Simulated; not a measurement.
# K3Au3Sb2, r2SCAN: a self-consistent calculation at fixed positions

Program: an electronic-structure code (development build), plane waves with its own PAW datasets. The cell is a known structure type with other elements put in, at an estimated volume. It was generated, and needn't be a real material.

## Input

Lengths are in Å, energies in eV and positions fractional. Keys for the starting density, mixing and convergence are left out.

```yaml
crystal:
  lattice:
    - [3.092622, 5.356577, 0.0]
    - [-3.092622, 5.356577, 0.0]
    - [-3.092622, 1.785522, 6.940759]
  atoms:
    - { symbol: K, position: [0.5, 0.0, 0.5] }
    - { symbol: K, position: [0.0813, 0.8374, 0.2439] }
    - { symbol: K, position: [0.9187, 0.1626, 0.7561] }
    - { symbol: Au, position: [0.5, 0.5, 0.0] }
    - { symbol: Au, position: [0.0, 0.5, 0.0] }
    - { symbol: Au, position: [0.5, 0.0, 0.0] }
    - { symbol: Sb, position: [0.2471, 0.5058, 0.7413] }
    - { symbol: Sb, position: [0.7529, 0.4942, 0.2587] }
kpoints:
  mp_grid: { grid: [4, 4, 3], shift: [0.0, 0.0, 0.0] }
magnetization:
  spin_polarized: false
scf:
  occupations: { method: fermi_dirac }
  lower_state_search: "off"
hamiltonian:
  pseudopotentials: { kind: paw }
  xc: r2scan
basis:
  ecutwfc: 500
```

## Result

- Free energy: -57119.9914 eV per cell, -7139.9989 eV per atom (its zero depends on the PAW datasets)
- Energy extrapolated to zero smearing: -57119.9909 eV per cell
- Valence electrons: 114
- k-points at the start of the run: 17
- Spin: not polarised

Electrons near each atom are the smooth valence density's integral over a sphere (radii in Å: K 1.40, Au 1.40, Sb 1.40). The spheres may overlap, only waves up to 11 Å⁻¹ are summed, and the values aren't ionic charges.

| Atom | Electrons |
|---|---|
| K 1 | 7.80 |
| K 2 | 7.85 |
| K 3 | 7.85 |
| Au 4 | 18.02 |
| Au 5 | 18.02 |
| Au 6 | 18.02 |
| Sb 7 | 13.44 |
| Sb 8 | 13.44 |

Long-wave Fourier components of the smooth valence density, as its integral over the cell times exp(-iG·r), in electrons:

| h k l | d, Å | Re | Im |
|---|---|---|---|
| 0 0 1 | 6.941 | 43.2 | 0.00 |
| 1 1 0 | 5.188 | -10.3 | 0.00 |
| 0 1 1 | 5.188 | -10.3 | 0.00 |
| 1 0 0 | 5.188 | -10.3 | 0.00 |
| 1 0 -1 | 4.763 | -25.6 | 0.00 |
| 0 1 0 | 4.763 | -25.6 | 0.00 |
| 1 1 1 | 4.763 | -25.6 | 0.00 |
| 1 1 -1 | 3.733 | 7.56 | 0.00 |
| 0 1 2 | 3.733 | 7.56 | 0.00 |
| 1 0 1 | 3.733 | 7.56 | 0.00 |
| 0 0 2 | 3.470 | 13.9 | 0.00 |
| 1 0 -2 | 3.288 | -25.2 | 0.00 |
| 0 1 -1 | 3.288 | -25.2 | 0.00 |
| 1 1 2 | 3.288 | -25.2 | 0.00 |

This state isn't known to be the ground state.
